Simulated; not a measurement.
# Ho2Co2MnC, PBE: a self-consistent calculation at fixed positions

Program: an electronic-structure code (development build), plane waves with its own PAW datasets. The cell is a known structure type with other elements put in, at an estimated volume. It was generated, and needn't be a real material.

## Input

Lengths are in Å, energies in eV and positions fractional. Keys for the starting density, mixing and convergence are left out.

```yaml
crystal:
  lattice:
    - [-1.97849121, 2.93789217, 4.22534352]
    - [3.95698242, 0.0, 0.0]
    - [1.97849121, 2.93789217, -4.22534352]
  atoms:
    - { symbol: Ho, position: [0.19023, 0.69023, 0.80977], spin: 2.29 }
    - { symbol: Ho, position: [0.80977, 0.30977, 0.19023], spin: -2.29 }
    - { symbol: Co, position: [0.292, 0.0, 0.292], spin: 0.0 }
    - { symbol: Co, position: [0.708, 0.0, 0.708], spin: 0.0 }
    - { symbol: Mn, position: [0.5, 0.5, 0.5], spin: -2.0 }
    - { symbol: C, position: [0.0, 0.0, 0.0] }
kpoints:
  mp_grid: { grid: [4, 5, 4], shift: [0.5, 0.0, 0.5] }
magnetization:
  spin_polarized: true
scf:
  occupations: { method: fermi_dirac }
  lower_state_search: "off"
hamiltonian:
  pseudopotentials: { kind: paw }
  xc: pbe
basis:
  ecutwfc: 420
```

## Result

- Free energy: -37041.5229 eV per cell, -6173.5871 eV per atom (its zero depends on the PAW datasets)
- Valence electrons: 95
- Spin: collinear
- Total spin moment of the cell: about -2.8 μB

Electrons near each atom are the smooth valence density's integral over a sphere (radii in Å: Ho 1.40, Co 1.39, Mn 1.40, C 1.06). The spheres may overlap, only waves up to 11 Å⁻¹ are summed, and the values aren't ionic charges. The spin moments are the program's own, from other spheres that don't overlap.

| Atom | Electrons | Spin moment, μB |
|---|---|---|
| Ho 1 | 18.90 | 3.67 |
| Ho 2 | 18.91 | -3.61 |
| Co 3 | 17.48 | -0.12 |
| Co 4 | 17.48 | -0.12 |
| Mn 5 | 14.62 | -2.60 |
| C 6 | 4.18 | 0.03 |

Long-wave Fourier components of the smooth valence density, as its integral over the cell times exp(-iG·r), in electrons:

| h k l | d, Å | Re | Im |
|---|---|---|---|
| 0 0 1 | 4.824 | -4.78 | 0.00 |
| 1 0 0 | 4.824 | -4.78 | 0.00 |
| 1 0 -1 | 4.225 | 20.6 | 0.00 |
| 0 1 0 | 3.584 | 7.68 | 0.00 |
| 1 -1 -1 | 3.584 | 7.68 | 0.00 |
| 0 1 1 | 3.282 | -22.0 | 0.00 |
| 1 -1 0 | 3.282 | -22.0 | 0.00 |
| 1 0 1 | 2.938 | 17.7 | 0.00 |
| 0 1 -1 | 2.592 | 23.0 | 0.00 |
| 1 1 0 | 2.592 | 23.0 | 0.00 |
| 1 -1 -2 | 2.592 | 23.0 | 0.00 |
| 2 -1 -1 | 2.592 | 23.0 | 0.00 |
| 1 0 -2 | 2.540 | -34.7 | 0.00 |
| 2 0 -1 | 2.540 | -34.7 | 0.00 |

This state isn't known to be the ground state. An open f shell has many self-consistent states, and a run often ends in a higher one.
